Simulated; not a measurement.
# TiNaS2, PBE: a self-consistent calculation at fixed positions

Program: an electronic-structure code (development build), plane waves with its own PAW datasets. The cell is strained, with displaced atoms. It was generated, and needn't be a real material.

## Input

Lengths are in Å, energies in eV and positions fractional. Keys for the starting density, mixing and convergence are left out.

```yaml
crystal:
  lattice:
    - [1.731853, 2.992566, -0.014638]
    - [-1.743999, 2.999578, -0.030972]
    - [-1.707649, 0.95012, 6.847941]
  atoms:
    - { symbol: Ti, position: [0.969913, 0.926692, 0.032543] }
    - { symbol: Na, position: [0.500349, 0.952711, 0.516994] }
    - { symbol: S, position: [0.227144, 0.505188, 0.81627] }
    - { symbol: S, position: [0.749402, 0.507311, 0.223709] }
kpoints:
  mp_grid: { grid: [6, 6, 3], shift: [0.0, 0.5, 0.0] }
magnetization:
  spin_polarized: false
scf:
  occupations: { method: gaussian, width: 0.066 }
  lower_state_search: "off"
hamiltonian:
  pseudopotentials: { kind: paw }
  xc: pbe
basis:
  ecutwfc: 420
```

## Result

- Free energy: -5795.0602 eV per cell, -1448.7651 eV per atom (its zero depends on the PAW datasets)
- Energy extrapolated to zero smearing: -5795.0554 eV per cell
- Valence electrons: 33
- k-points at the start of the run: 54
- Spin: not polarised

Electrons near each atom are the smooth valence density's integral over a sphere (radii in Å: Ti 1.40, Na 1.40, S 1.32). The spheres may overlap, only waves up to 11 Å⁻¹ are summed, and the values aren't ionic charges.

| Atom | Electrons |
|---|---|
| Ti 1 | 11.26 |
| Na 2 | 8.32 |
| S 3 | 5.48 |
| S 4 | 5.58 |

Long-wave Fourier components of the smooth valence density, as its integral over the cell times exp(-iG·r), in electrons:

| h k l | d, Å | Re | Im |
|---|---|---|---|
| 0 0 1 | 6.863 | 5.19 | -1.64 |
| 0 0 2 | 3.431 | 8.81 | -3.29 |
| 0 1 1 | 2.973 | -0.98 | 0.86 |
| 1 1 0 | 2.971 | -1.01 | 2.46 |
| 1 0 0 | 2.970 | 0.86 | 1.41 |
| 0 1 0 | 2.903 | 7.58 | 5.35 |
| 1 0 -1 | 2.881 | 8.46 | 2.48 |
| 1 1 1 | 2.865 | 7.95 | 4.75 |
| 1 1 -1 | 2.606 | 13.7 | 7.92 |
| 1 0 1 | 2.593 | 16.5 | -0.98 |
| 0 1 2 | 2.582 | 15.7 | -0.06 |
| 0 1 -1 | 2.449 | -1.80 | 1.32 |
| 1 0 -2 | 2.425 | -2.85 | 1.47 |
| 1 1 2 | 2.405 | -1.71 | 1.35 |

This state isn't known to be the ground state.
